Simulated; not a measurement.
# ZnSe4Al2, PBE: a self-consistent calculation at fixed positions

Program: an electronic-structure code (development build), plane waves with its own PAW datasets. The cell is a crystal's, with a point defect. It was generated, and needn't be a real material.

## Input

Lengths are in Å, energies in eV and positions fractional. Keys for the starting density, mixing and convergence are left out.

```yaml
crystal:
  lattice:
    - [-0.001717, 5.446771, 0.159508]
    - [5.46935, -0.001717, -0.009456]
    - [2.743182, 2.564555, -5.358059]
  atoms:
    - { symbol: Zn, position: [0.001811, 0.055301, 0.986451] }
    - { symbol: Se, position: [0.751793, 0.218775, 0.508799] }
    - { symbol: Se, position: [0.369217, 0.36865, 0.753155] }
    - { symbol: Al, position: [0.625717, 0.119831, 0.279337] }
    - { symbol: Se, position: [0.882872, 0.825346, 0.752591] }
    - { symbol: Se, position: [0.124497, 0.595781, 0.271302] }
    - { symbol: Al, position: [0.505225, 0.517307, 0.000508] }
kpoints:
  mp_grid: { grid: [4, 4, 4], shift: [0.5, 0.0, 0.0] }
magnetization:
  spin_polarized: false
scf:
  occupations: { method: fermi_dirac, width: 0.1435 }
  lower_state_search: "off"
hamiltonian:
  pseudopotentials: { kind: paw }
  xc: pbe
total_charge: 1
basis:
  ecutwfc: 420
```

## Result

- Free energy: -26275.8170 eV per cell, -3753.6881 eV per atom (its zero depends on the PAW datasets)
- Energy extrapolated to zero smearing: -26275.6977 eV per cell
- Valence electrons: 81
- k-points at the start of the run: 32
- Spin: not polarised

Electrons near each atom are the smooth valence density's integral over a sphere (radii in Å: Zn 1.40, Se 1.40, Al 1.40). The spheres may overlap, only waves up to 11 Å⁻¹ are summed, and the values aren't ionic charges.

| Atom | Electrons |
|---|---|
| Zn 1 | 11.43 |
| Se 2 | 15.24 |
| Se 3 | 15.12 |
| Al 4 | 2.31 |
| Se 5 | 15.09 |
| Se 6 | 14.98 |
| Al 7 | 2.41 |

Long-wave Fourier components of the smooth valence density, as its integral over the cell times exp(-iG·r), in electrons:

| h k l | d, Å | Re | Im |
|---|---|---|---|
| 0 0 1 | 5.426 | -3.21 | 13.9 |
| 1 0 0 | 4.981 | 18.3 | 4.17 |
| 0 1 1 | 4.891 | 12.1 | 16.9 |
| 0 1 0 | 4.877 | -2.47 | -7.85 |
| 1 0 1 | 4.753 | -0.90 | -19.1 |
| 1 -1 0 | 3.858 | 8.75 | 3.56 |
| 1 1 1 | 3.856 | -13.1 | -7.69 |
| 1 -1 -1 | 3.211 | 16.0 | -33.4 |
| 1 1 0 | 3.203 | 14.0 | 33.2 |
| 1 0 -1 | 3.097 | 13.9 | -4.00 |
| 1 1 2 | 3.087 | 21.7 | -34.1 |
| 1 -1 1 | 3.081 | 26.7 | 32.9 |
| 0 1 2 | 3.022 | 18.0 | -21.9 |
| 0 1 -1 | 3.012 | 1.69 | -0.01 |

This state isn't known to be the ground state.
